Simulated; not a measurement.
# Se4O8Zn4, r2SCAN: a self-consistent calculation at fixed positions

Program: an electronic-structure code (development build), plane waves with its own PAW datasets. The cell is a known structure type with other elements put in, at an estimated volume. It was generated, and needn't be a real material.

## Input

Lengths are in Å, energies in eV and positions fractional. Keys for the starting density, mixing and convergence are left out.

```yaml
crystal:
  lattice:
    - [3.26246, 0.0, 0.0]
    - [0.0, 5.498048, 0.0]
    - [0.0, 0.0, 10.652021]
  atoms:
    - { symbol: Se, position: [0.25, 0.1046, 0.1424] }
    - { symbol: Se, position: [0.75, 0.3954, 0.6424] }
    - { symbol: Se, position: [0.75, 0.8954, 0.8576] }
    - { symbol: Se, position: [0.25, 0.6046, 0.3576] }
    - { symbol: O, position: [0.25, 0.236, 0.47] }
    - { symbol: O, position: [0.75, 0.264, 0.97] }
    - { symbol: O, position: [0.75, 0.764, 0.53] }
    - { symbol: O, position: [0.25, 0.736, 0.03] }
    - { symbol: O, position: [0.25, 0.651, 0.748] }
    - { symbol: O, position: [0.75, 0.849, 0.248] }
    - { symbol: O, position: [0.75, 0.349, 0.252] }
    - { symbol: O, position: [0.25, 0.151, 0.752] }
    - { symbol: Zn, position: [0.25, 0.9041, 0.6074] }
    - { symbol: Zn, position: [0.75, 0.5959, 0.1074] }
    - { symbol: Zn, position: [0.75, 0.0959, 0.3926] }
    - { symbol: Zn, position: [0.25, 0.4041, 0.8926] }
kpoints:
  mp_grid: { grid: [6, 4, 2], shift: [0.5, 0.0, 0.5] }
magnetization:
  spin_polarized: false
scf:
  occupations: { method: gaussian, width: 0.0384 }
  lower_state_search: "off"
hamiltonian:
  pseudopotentials: { kind: paw }
  xc: r2scan
basis:
  ecutwfc: 500
```

## Result

- Free energy: -39746.2561 eV per cell, -2484.1410 eV per atom (its zero depends on the PAW datasets)
- Energy extrapolated to zero smearing: -39746.2531 eV per cell
- Valence electrons: 160
- k-points at the start of the run: 9
- Spin: not polarised

Electrons near each atom are the smooth valence density's integral over a sphere (radii in Å: Se 1.40, O 0.95, Zn 1.40). The spheres may overlap, only waves up to 11 Å⁻¹ are summed, and the values aren't ionic charges.

| Atom | Electrons |
|---|---|
| Se 1 | 14.60 |
| Se 2 | 14.60 |
| Se 3 | 14.60 |
| Se 4 | 14.60 |
| O 5 | 5.61 |
| O 6 | 5.61 |
| O 7 | 5.61 |
| O 8 | 5.61 |
| O 9 | 5.54 |
| O 10 | 5.54 |
| O 11 | 5.54 |
| O 12 | 5.54 |
| Zn 13 | 11.67 |
| Zn 14 | 11.67 |
| Zn 15 | 11.67 |
| Zn 16 | 11.67 |

Long-wave Fourier components of the smooth valence density, as its integral over the cell times exp(-iG·r), in electrons:

| h k l | d, Å | Re | Im |
|---|---|---|---|
| 0 0 2 | 5.326 | -4.18 | 0.00 |
| 0 1 1 | 4.886 | -1.30 | 0.00 |
| 0 1 -1 | 4.886 | -1.30 | 0.00 |
| 0 1 2 | 3.825 | -0.65 | 0.00 |
| 0 1 -2 | 3.825 | 0.65 | 0.00 |
| 1 0 1 | 3.119 | 1.76 | 0.00 |
| 1 0 -1 | 3.119 | -1.76 | 0.00 |
| 0 1 3 | 2.983 | -19.9 | 0.00 |
| 0 1 -3 | 2.983 | -19.9 | 0.00 |
| 0 2 0 | 2.749 | -0.32 | 0.00 |
| 1 1 1 | 2.713 | -13.4 | 0.00 |
| 1 1 -1 | 2.713 | -13.4 | 0.00 |
| 1 -1 1 | 2.713 | 13.4 | 0.00 |
| 1 -1 -1 | 2.713 | 13.4 | 0.00 |

This state isn't known to be the ground state.
